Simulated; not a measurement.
# Cm2Se4, r2SCAN +U with spin-orbit coupling: a self-consistent calculation at fixed positions

Program: an electronic-structure code (development build), plane waves with its own PAW datasets. The cell is a crystal's, with a point defect. It was generated, and needn't be a real material.

## Input

Lengths are in Å, energies in eV and positions fractional. Keys for the starting density, mixing and convergence are left out.

```yaml
crystal:
  lattice:
    - [4.074153, -0.012201, 0.0005]
    - [-0.012201, 4.098941, -4.0e-05]
    - [0.001021, -8.2e-05, 8.375433]
  atoms:
    - { symbol: Cm, position: [5.9e-05, 0.974501, 0.032475], spin: 7, spin_axis: [0.00012, -1.0e-05, 1.0] }
    - { symbol: Se, position: [0.533649, 0.505353, 0.988653] }
    - { symbol: Se, position: [0.497496, 0.008487, 0.621279] }
    - { symbol: Se, position: [0.997943, 0.481984, 0.391154] }
    - { symbol: Se, position: [0.535947, 0.940376, 0.274591] }
    - { symbol: Cm, position: [0.022856, 0.537287, 0.696337], spin: 7, spin_axis: [0.00012, -1.0e-05, 1.0] }
kpoints:
  mp_grid: { grid: [5, 5, 2], shift: [0.0, 0.0, 0.0] }
magnetization:
  noncollinear: true
  spin_orbit: true
scf:
  occupations: { method: fermi_dirac }
hamiltonian:
  pseudopotentials: { kind: paw_fr }
  xc: r2scan
  hubbard:
    projectors: all-electron-ortho-atomic
    sites: [{ species: Cm, l: f, u_eff: 2.77 }]
basis:
  ecutwfc: 500
```

## Result

- Free energy: -54253.7810 eV per cell, -9042.2968 eV per atom (its zero depends on the PAW datasets)
- Energy extrapolated to zero smearing: -54253.7368 eV per cell
- Valence electrons: 100
- k-points at the start of the run: 50
- Spin: spinor wavefunctions
- Total spin moment of the cell: about (0.0, 0.0, 13.7) μB

Electrons near each atom are the smooth valence density's integral over a sphere (radii in Å: Cm 1.40, Se 1.40). The spheres may overlap, only waves up to 11 Å⁻¹ are summed, and the values aren't ionic charges. The spin moments are the program's own, under a smooth weight round each atom that overlaps its neighbours', so an atom can show some of a neighbour's spin and they needn't add up to the total.

| Atom | Electrons | Spin moment (x, y, z), μB |
|---|---|---|
| Cm 1 | 15.38 | 0.00, 0.00, 6.13 |
| Se 2 | 15.23 | 0.00, 0.00, -0.03 |
| Se 3 | 15.09 | 0.00, 0.00, -0.09 |
| Se 4 | 14.98 | 0.00, 0.00, -0.06 |
| Se 5 | 14.94 | 0.00, 0.00, -0.06 |
| Cm 6 | 15.45 | 0.00, 0.00, 6.14 |

Eigenvalues of the Hubbard occupation matrices (spin and orbital together):

- Cm 1 5f: 0.01 0.01 0.01 0.01 0.02 0.02 0.04 0.99 0.99 1.00 1.00 1.00 1.00 1.00
- Cm 6 5f: 0.00 0.01 0.01 0.01 0.02 0.03 0.03 0.99 0.99 0.99 1.00 1.00 1.00 1.00

Long-wave Fourier components of the smooth valence density, as its integral over the cell times exp(-iG·r), in electrons:

| h k l | d, Å | Re | Im |
|---|---|---|---|
| 0 0 1 | 8.375 | 0.55 | -0.95 |
| 0 0 2 | 4.188 | 5.40 | -7.26 |
| 0 1 0 | 4.099 | -0.59 | 7.83 |
| 1 0 0 | 4.074 | -0.67 | 3.76 |
| 0 1 -1 | 3.682 | -0.41 | 11.0 |
| 0 1 1 | 3.682 | 3.17 | -6.56 |
| 1 0 1 | 3.664 | 0.88 | 5.79 |
| 1 0 -1 | 3.663 | -7.70 | -0.28 |
| 0 1 -2 | 2.929 | -7.71 | 13.8 |
| 0 1 2 | 2.929 | -5.09 | -21.7 |
| 1 0 2 | 2.921 | 0.40 | 8.17 |
| 1 0 -2 | 2.920 | 4.70 | -6.08 |
| 1 -1 0 | 2.898 | -19.6 | 2.11 |
| 1 1 0 | 2.881 | -20.8 | -0.24 |

This state isn't known to be the ground state. An open f shell has many self-consistent states, and a run often ends in a higher one.
